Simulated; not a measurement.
# F6LiMnCs2, LDA: a self-consistent calculation at fixed positions

Program: an electronic-structure code (development build), plane waves with its own PAW datasets. The cell is a known structure type with other elements put in, at an estimated volume. It was generated, and needn't be a real material.

## Input

Lengths are in Å, energies in eV and positions fractional. Keys for the starting density, mixing and convergence are left out.

```yaml
crystal:
  lattice:
    - [0.0, 4.32857332, 4.32857332]
    - [4.32857332, 0.0, 4.32857332]
    - [4.32857332, 4.32857332, 0.0]
  atoms:
    - { symbol: F, position: [0.785, 0.215, 0.215] }
    - { symbol: F, position: [0.215, 0.785, 0.215] }
    - { symbol: F, position: [0.215, 0.785, 0.785] }
    - { symbol: F, position: [0.785, 0.215, 0.785] }
    - { symbol: F, position: [0.215, 0.215, 0.785] }
    - { symbol: F, position: [0.785, 0.785, 0.215] }
    - { symbol: Li, position: [0.5, 0.5, 0.5] }
    - { symbol: Mn, position: [0.0, 0.0, 0.0], spin: 4.5 }
    - { symbol: Cs, position: [0.25, 0.25, 0.25] }
    - { symbol: Cs, position: [0.75, 0.75, 0.75] }
kpoints:
  mp_grid: { grid: [4, 4, 4], shift: [0.0, 0.0, 0.0] }
magnetization:
  spin_polarized: true
scf:
  occupations: { method: fermi_dirac, width: 0.0396 }
hamiltonian:
  pseudopotentials: { kind: paw }
  xc: lda
basis:
  ecutwfc: 420
```

## Result

- Free energy: -19824.7671 eV per cell, -1982.4767 eV per atom (its zero depends on the PAW datasets)
- Energy extrapolated to zero smearing: -19824.7524 eV per cell
- Valence electrons: 78
- k-points at the start of the run: 8
- Spin: collinear
- Total spin moment of the cell: about 4.0 μB

Electrons near each atom are the smooth valence density's integral over a sphere (radii in Å: F 0.96, Li 1.40, Mn 1.40, Cs 1.40). The spheres may overlap, only waves up to 11 Å⁻¹ are summed, and the values aren't ionic charges. The spin moments are the program's own, from other spheres that don't overlap.

| Atom | Electrons | Spin moment, μB |
|---|---|---|
| F 1 | 6.70 | 0.05 |
| F 2 | 6.70 | 0.05 |
| F 3 | 6.70 | 0.05 |
| F 4 | 6.70 | 0.05 |
| F 5 | 6.70 | 0.05 |
| F 6 | 6.70 | 0.05 |
| Li 7 | 2.28 | 0.01 |
| Mn 8 | 15.99 | 3.10 |
| Cs 9 | 6.70 | 0.00 |
| Cs 10 | 6.70 | 0.00 |

Long-wave Fourier components of the smooth valence density, as its integral over the cell times exp(-iG·r), in electrons:

| h k l | d, Å | Re | Im |
|---|---|---|---|
| 0 0 1 | 4.998 | 18.9 | 0.00 |
| 0 1 0 | 4.998 | 18.9 | 0.00 |
| 1 0 0 | 4.998 | 18.9 | 0.00 |
| 1 1 1 | 4.998 | 18.9 | 0.00 |
| 0 1 1 | 4.329 | 17.7 | 0.00 |
| 1 0 1 | 4.329 | 17.7 | 0.00 |
| 1 1 0 | 4.329 | 17.7 | 0.00 |
| 1 2 1 | 3.061 | 9.31 | 0.00 |
| 2 1 1 | 3.061 | 9.31 | 0.00 |
| 0 1 -1 | 3.061 | 9.31 | 0.00 |
| 1 0 -1 | 3.061 | 9.31 | 0.00 |
| 1 1 2 | 3.061 | 9.31 | 0.00 |
| 1 -1 0 | 3.061 | 9.31 | 0.00 |
| 0 1 2 | 2.610 | 5.88 | 0.00 |

This state isn't known to be the ground state.
